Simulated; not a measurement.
# Co4Lu2, PBE: a self-consistent calculation at fixed positions

Program: an electronic-structure code (development build), plane waves with its own PAW datasets. The cell is a known structure type with other elements put in, at an estimated volume. It was generated, and needn't be a real material.

## Input

Lengths are in Å, energies in eV and positions fractional. Keys for the starting density, mixing and convergence are left out.

```yaml
crystal:
  lattice:
    - [0.0, 3.584393, 3.584393]
    - [3.584393, 0.0, 3.584393]
    - [3.584393, 3.584393, 0.0]
  atoms:
    - { symbol: Co, position: [0.625, 0.625, 0.625] }
    - { symbol: Co, position: [0.125, 0.625, 0.625] }
    - { symbol: Co, position: [0.625, 0.625, 0.125] }
    - { symbol: Co, position: [0.625, 0.125, 0.625] }
    - { symbol: Lu, position: [0.0, 0.0, 0.0] }
    - { symbol: Lu, position: [0.25, 0.25, 0.25] }
kpoints:
  mp_grid: { grid: [4, 4, 4], shift: [0.0, 0.0, 0.0] }
magnetization:
  spin_polarized: true
  magnetic_field: -310.54
scf:
  occupations: { method: fermi_dirac, width: 0.0864 }
hamiltonian:
  pseudopotentials: { kind: paw }
  xc: pbe
basis:
  ecutwfc: 420
```

## Result

- Free energy: -49971.2155 eV per cell, -8328.5359 eV per atom (its zero depends on the PAW datasets)
- Energy extrapolated to zero smearing: -49971.1331 eV per cell
- Valence electrons: 118
- k-points at the start of the run: 8
- Spin: collinear
- Total spin moment of the cell: about -3.9 μB

Electrons near each atom are the smooth valence density's integral over a sphere (radii in Å: Co 1.39, Lu 1.40). The spheres may overlap, only waves up to 11 Å⁻¹ are summed, and the values aren't ionic charges. The spin moments are the program's own, from other spheres that don't overlap.

| Atom | Electrons | Spin moment, μB |
|---|---|---|
| Co 1 | 16.75 | -1.24 |
| Co 2 | 16.75 | -1.24 |
| Co 3 | 16.75 | -1.24 |
| Co 4 | 16.75 | -1.24 |
| Lu 5 | 23.03 | 0.18 |
| Lu 6 | 23.03 | 0.18 |

Long-wave Fourier components of the smooth valence density, as its integral over the cell times exp(-iG·r), in electrons:

| h k l | d, Å | Re | Im |
|---|---|---|---|
| 0 1 0 | 4.139 | -0.28 | 0.28 |
| 1 0 0 | 4.139 | -0.28 | 0.28 |
| 1 1 1 | 4.139 | -0.28 | -0.28 |
| 0 0 1 | 4.139 | -0.28 | 0.28 |
| 0 1 -1 | 2.534 | 30.7 | 0.00 |
| 1 0 -1 | 2.534 | 30.7 | 0.00 |
| 1 1 2 | 2.534 | 30.7 | 0.00 |
| 1 2 1 | 2.534 | 30.7 | 0.00 |
| 1 -1 0 | 2.534 | 30.7 | 0.00 |
| 2 1 1 | 2.534 | 30.7 | 0.00 |
| 0 1 2 | 2.162 | 27.9 | 27.9 |
| 0 2 1 | 2.162 | 27.9 | 27.9 |
| 1 0 2 | 2.162 | 27.9 | 27.9 |
| 1 2 0 | 2.162 | 27.9 | 27.9 |

This state isn't known to be the ground state.
